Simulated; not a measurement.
# B2N4Li6, PBE: a self-consistent calculation at fixed positions

Program: an electronic-structure code (development build), plane waves with its own PAW datasets. The cell is strained, with displaced atoms. It was generated, and needn't be a real material.

## Input

Lengths are in Å, energies in eV and positions fractional. Keys for the starting density, mixing and convergence are left out.

```yaml
crystal:
  lattice:
    - [4.834202, 0.070931, 0.069588]
    - [0.070931, 4.67846, 0.016706]
    - [0.078815, 0.018921, 5.249672]
  atoms:
    - { symbol: B, position: [0.987363, 0.006771, 0.009606] }
    - { symbol: B, position: [0.48643, 0.503256, 0.489574] }
    - { symbol: "N", position: [0.300379, 0.305118, 0.500016] }
    - { symbol: "N", position: [0.187134, 0.799741, 0.011467] }
    - { symbol: "N", position: [0.695878, 0.716426, 0.495702] }
    - { symbol: "N", position: [0.784112, 0.209436, 0.001457] }
    - { symbol: Li, position: [0.012522, 0.497881, 0.258103] }
    - { symbol: Li, position: [0.000976, 0.499859, 0.754138] }
    - { symbol: Li, position: [0.498284, 0.989505, 0.250156] }
    - { symbol: Li, position: [0.483168, 0.009638, 0.727782] }
    - { symbol: Li, position: [0.987929, 0.992436, 0.515738] }
    - { symbol: Li, position: [0.498646, 0.489871, 0.984187] }
kpoints:
  mp_grid: { grid: [4, 4, 4], shift: [0.0, 0.0, 0.0] }
magnetization:
  spin_polarized: false
scf:
  occupations: { method: fermi_dirac }
  lower_state_search: "off"
hamiltonian:
  pseudopotentials: { kind: paw }
  xc: pbe
basis:
  ecutwfc: 420
```

## Result

- Free energy: -3085.5812 eV per cell, -257.1318 eV per atom (its zero depends on the PAW datasets)
- Energy extrapolated to zero smearing: -3085.5812 eV per cell
- Valence electrons: 44
- k-points at the start of the run: 36
- Spin: not polarised

Electrons near each atom are the smooth valence density's integral over a sphere (radii in Å: B 1.15, N 1.02, Li 1.40). The spheres may overlap, only waves up to 11 Å⁻¹ are summed, and the values aren't ionic charges.

| Atom | Electrons |
|---|---|
| B 1 | 4.38 |
| B 2 | 4.20 |
| N 3 | 5.15 |
| N 4 | 5.08 |
| N 5 | 5.00 |
| N 6 | 5.10 |
| Li 7 | 3.20 |
| Li 8 | 3.13 |
| Li 9 | 3.24 |
| Li 10 | 3.23 |
| Li 11 | 3.02 |
| Li 12 | 3.21 |

Long-wave Fourier components of the smooth valence density, as its integral over the cell times exp(-iG·r), in electrons:

| h k l | d, Å | Re | Im |
|---|---|---|---|
| 0 0 1 | 5.248 | -0.38 | -0.33 |
| 1 0 0 | 4.831 | -0.23 | -0.07 |
| 0 1 0 | 4.677 | 0.04 | 0.02 |
| 1 0 1 | 3.607 | 4.32 | 0.36 |
| 1 0 -1 | 3.504 | 4.37 | 0.43 |
| 0 1 1 | 3.503 | 3.85 | -0.61 |
| 0 1 -1 | 3.480 | 2.66 | -0.42 |
| 1 1 0 | 3.411 | 0.20 | 1.29 |
| 1 -1 0 | 3.312 | 0.08 | 0.09 |
| 1 1 1 | 2.894 | 13.0 | -0.02 |
| 1 1 -1 | 2.827 | 12.7 | -0.10 |
| 1 -1 1 | 2.820 | -11.6 | -0.93 |
| 1 -1 -1 | 2.781 | -12.3 | -1.69 |
| 0 0 2 | 2.624 | 10.8 | -0.54 |

This state isn't known to be the ground state.
